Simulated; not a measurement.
# H4Ni4Ge4, a composed functional: a self-consistent calculation at fixed positions

Program: an electronic-structure code (development build), plane waves with its own PAW datasets. The cell is a known structure type with other elements put in, at an estimated volume. It was generated, and needn't be a real material.

## Input

Lengths are in Å, energies in eV and positions fractional. Keys for the starting density, mixing and convergence are left out.

```yaml
crystal:
  lattice:
    - [5.948316, 0.0, 0.0]
    - [0.0, 3.740895, 0.0]
    - [0.0, 0.0, 6.378698]
  atoms:
    - { symbol: H, position: [0.00194, 0.25, 0.68763] }
    - { symbol: H, position: [0.49806, 0.75, 0.18763] }
    - { symbol: H, position: [0.50194, 0.25, 0.81237] }
    - { symbol: H, position: [0.99806, 0.75, 0.31237] }
    - { symbol: Ni, position: [0.34605, 0.25, 0.44589] }
    - { symbol: Ni, position: [0.15395, 0.75, 0.94589] }
    - { symbol: Ni, position: [0.84605, 0.25, 0.05411] }
    - { symbol: Ni, position: [0.65395, 0.75, 0.55411] }
    - { symbol: Ge, position: [0.21043, 0.25, 0.11862] }
    - { symbol: Ge, position: [0.28957, 0.75, 0.61862] }
    - { symbol: Ge, position: [0.71043, 0.25, 0.38138] }
    - { symbol: Ge, position: [0.78957, 0.75, 0.88138] }
kpoints:
  mp_grid: { grid: [3, 5, 3], shift: [0.5, 0.5, 0.0] }
magnetization:
  spin_polarized: false
scf:
  occupations: { method: fermi_dirac, width: 0.0222 }
  lower_state_search: "off"
hamiltonian:
  pseudopotentials: { kind: paw }
  xc:
    exchange: { pbe: { weight: 1.0, kappa: 0.655, mu: 0.1457 } }
    correlation: lyp
basis:
  ecutwfc: 420
```

## Result

- Free energy: -40319.6150 eV per cell, -3359.9679 eV per atom (its zero depends on the PAW datasets)
- Energy extrapolated to zero smearing: -40319.6120 eV per cell
- Valence electrons: 132
- k-points at the start of the run: 12
- Spin: not polarised

Electrons near each atom are the smooth valence density's integral over a sphere (radii in Å: H 0.66, Ni 1.38, Ge 1.40). The spheres may overlap, only waves up to 11 Å⁻¹ are summed, and the values aren't ionic charges.

| Atom | Electrons |
|---|---|
| H 1 | 0.49 |
| H 2 | 0.49 |
| H 3 | 0.49 |
| H 4 | 0.49 |
| Ni 5 | 18.19 |
| Ni 6 | 18.19 |
| Ni 7 | 18.19 |
| Ni 8 | 18.19 |
| Ge 9 | 13.41 |
| Ge 10 | 13.41 |
| Ge 11 | 13.41 |
| Ge 12 | 13.41 |

Long-wave Fourier components of the smooth valence density, as its integral over the cell times exp(-iG·r), in electrons:

| h k l | d, Å | Re | Im |
|---|---|---|---|
| 1 0 1 | 4.350 | 40.4 | 0.00 |
| 1 0 -1 | 4.350 | 40.4 | 0.00 |
| 0 1 1 | 3.227 | -43.5 | 0.00 |
| 0 1 -1 | 3.227 | 43.5 | 0.00 |
| 0 0 2 | 3.189 | 44.9 | 0.00 |
| 2 0 0 | 2.974 | -50.5 | 0.00 |
| 1 1 1 | 2.836 | 14.5 | 0.00 |
| 1 1 -1 | 2.836 | 14.5 | 0.00 |
| 1 -1 1 | 2.836 | -14.5 | 0.00 |
| 1 -1 -1 | 2.836 | -14.5 | 0.00 |
| 1 0 2 | 2.811 | -8.56 | 0.00 |
| 1 0 -2 | 2.811 | 8.56 | 0.00 |
| 2 0 1 | 2.696 | 4.47 | 0.00 |
| 2 0 -1 | 2.696 | -4.47 | 0.00 |

This state isn't known to be the ground state.
